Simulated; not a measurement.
# F6K2, a composed functional: a self-consistent calculation at fixed positions

Program: an electronic-structure code (development build), plane waves with its own PAW datasets. The cell is a crystal's, with a point defect. It was generated, and needn't be a real material.

## Input

Lengths are in Å, energies in eV and positions fractional. Keys for the starting density, mixing and convergence are left out.

```yaml
crystal:
  lattice:
    - [5.715786, -0.019929, 0.008793]
    - [-2.875151, 4.942826, -0.017102]
    - [0.007164, -0.011952, 4.670664]
  atoms:
    - { symbol: F, position: [0.169779, 0.816588, 0.230424] }
    - { symbol: F, position: [0.13555, 0.277188, 0.236471] }
    - { symbol: F, position: [0.650134, 0.788655, 0.190058] }
    - { symbol: F, position: [0.865017, 0.165336, 0.751129] }
    - { symbol: F, position: [0.312337, 0.146837, 0.775875] }
    - { symbol: F, position: [0.841986, 0.68311, 0.781698] }
    - { symbol: K, position: [0.379995, 0.721216, 0.651121] }
    - { symbol: K, position: [0.69591, 0.350427, 0.277461] }
kpoints:
  mp_grid: { grid: [4, 4, 4], shift: [0.0, 0.5, 0.0] }
magnetization:
  spin_polarized: false
scf:
  occupations: { method: fermi_dirac }
  lower_state_search: "off"
hamiltonian:
  pseudopotentials: { kind: paw }
  xc:
    exchange: { pbe: { weight: 1.0, kappa: 0.505, mu: 0.1415 } }
    correlation: { pbe: { weight: 1.0, beta: 0.0808 } }
basis:
  ecutwfc: 420
```

## Result

- Free energy: -7812.3877 eV per cell, -976.5485 eV per atom (its zero depends on the PAW datasets)
- Energy extrapolated to zero smearing: -7812.0274 eV per cell
- Valence electrons: 60
- k-points at the start of the run: 32
- Spin: not polarised

Electrons near each atom are the smooth valence density's integral over a sphere (radii in Å: F 0.96, K 1.40). The spheres may overlap, only waves up to 11 Å⁻¹ are summed, and the values aren't ionic charges.

| Atom | Electrons |
|---|---|
| F 1 | 6.42 |
| F 2 | 6.36 |
| F 3 | 6.42 |
| F 4 | 6.39 |
| F 5 | 6.38 |
| F 6 | 6.38 |
| K 7 | 7.85 |
| K 8 | 7.82 |

Long-wave Fourier components of the smooth valence density, as its integral over the cell times exp(-iG·r), in electrons:

| h k l | d, Å | Re | Im |
|---|---|---|---|
| 1 -1 0 | 4.961 | 1.35 | 0.06 |
| 0 1 0 | 4.933 | 2.26 | 2.24 |
| 1 0 0 | 4.931 | 1.50 | 0.79 |
| 0 0 1 | 4.671 | 0.87 | -0.88 |
| 1 -1 1 | 3.409 | 4.27 | -1.06 |
| 0 1 -1 | 3.400 | 1.83 | -3.81 |
| 1 -1 -1 | 3.392 | 4.88 | -3.39 |
| 1 0 1 | 3.391 | 2.00 | 2.00 |
| 1 0 -1 | 3.391 | 2.78 | 2.33 |
| 0 1 1 | 3.383 | 2.09 | 3.85 |
| 1 -2 0 | 2.859 | -0.71 | 3.13 |
| 2 -1 0 | 2.858 | -0.61 | 0.24 |
| 1 1 0 | 2.842 | -0.62 | -9.94 |
| 2 -2 0 | 2.480 | -14.4 | 2.71 |

This state isn't known to be the ground state.
